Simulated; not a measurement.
# Cr2HgS4, r2SCAN: a self-consistent calculation at fixed positions

Program: an electronic-structure code (development build), plane waves with its own PAW datasets. The cell is a known structure type with other elements put in, then strained and with its atoms displaced. It was generated, and needn't be a real material.

## Input

Lengths are in Å, energies in eV and positions fractional. Keys for the starting density, mixing and convergence are left out.

```yaml
crystal:
  lattice:
    - [-0.160838, 5.467788, -0.044728]
    - [5.45573, -0.160838, 0.166095]
    - [2.492186, 2.695285, -4.902962]
  atoms:
    - { symbol: Cr, position: [0.538315, 0.418938, 0.012687] }
    - { symbol: Hg, position: [0.958127, 0.033845, 0.037747] }
    - { symbol: Cr, position: [0.747124, 0.217676, 0.536096] }
    - { symbol: S, position: [0.408834, 0.385057, 0.751996] }
    - { symbol: S, position: [0.5929, 0.129736, 0.249374] }
    - { symbol: S, position: [0.883584, 0.812642, 0.754173] }
    - { symbol: S, position: [0.221359, 0.608353, 0.252086] }
kpoints:
  mp_grid: { grid: [4, 4, 4], shift: [0.5, 0.5, 0.0] }
magnetization:
  spin_polarized: true
scf:
  occupations: { method: fermi_dirac }
hamiltonian:
  pseudopotentials: { kind: paw }
  xc: r2scan
basis:
  ecutwfc: 500
```

## Result

- Free energy: -24216.4997 eV per cell, -3459.5000 eV per atom (its zero depends on the PAW datasets)
- Energy extrapolated to zero smearing: -24216.4622 eV per cell
- Valence electrons: 72
- k-points at the start of the run: 32
- Spin: collinear
- Total spin moment of the cell: about 6.0 μB

Electrons near each atom are the smooth valence density's integral over a sphere (radii in Å: Cr 1.40, Hg 1.40, S 1.32). The spheres may overlap, only waves up to 11 Å⁻¹ are summed, and the values aren't ionic charges. The spin moments are the program's own, from other spheres that don't overlap.

| Atom | Electrons | Spin moment, μB |
|---|---|---|
| Cr 1 | 14.40 | 1.73 |
| Hg 2 | 18.88 | 0.01 |
| Cr 3 | 13.13 | 3.20 |
| S 4 | 5.63 | -0.07 |
| S 5 | 6.30 | -0.04 |
| S 6 | 5.35 | -0.08 |
| S 7 | 5.22 | -0.12 |

Long-wave Fourier components of the smooth valence density, as the integral over the cell of the density times exp(-iG·r), in electrons:

| h k l | d, Å | Re | Im |
|---|---|---|---|
| 0 0 1 | 4.956 | 16.4 | -2.16 |
| 0 1 0 | 4.897 | 6.02 | -19.8 |
| 1 0 1 | 4.811 | 0.29 | -4.70 |
| 1 0 0 | 4.755 | 0.93 | 17.1 |
| 0 1 1 | 4.652 | 2.78 | -1.39 |
| 1 -1 0 | 3.971 | 11.1 | 0.85 |
| 1 1 1 | 3.747 | 13.8 | -1.85 |
| 1 -1 1 | 3.185 | 31.1 | 2.48 |
| 1 1 0 | 3.037 | 31.5 | 15.4 |
| 1 -1 -1 | 3.020 | 23.6 | -6.92 |
| 1 1 2 | 2.943 | 28.5 | -15.8 |
| 0 1 -1 | 2.904 | 1.72 | 4.17 |
| 1 0 2 | 2.845 | 9.08 | 9.93 |
| 1 0 -1 | 2.810 | 4.90 | -2.77 |

This state isn't known to be the ground state.
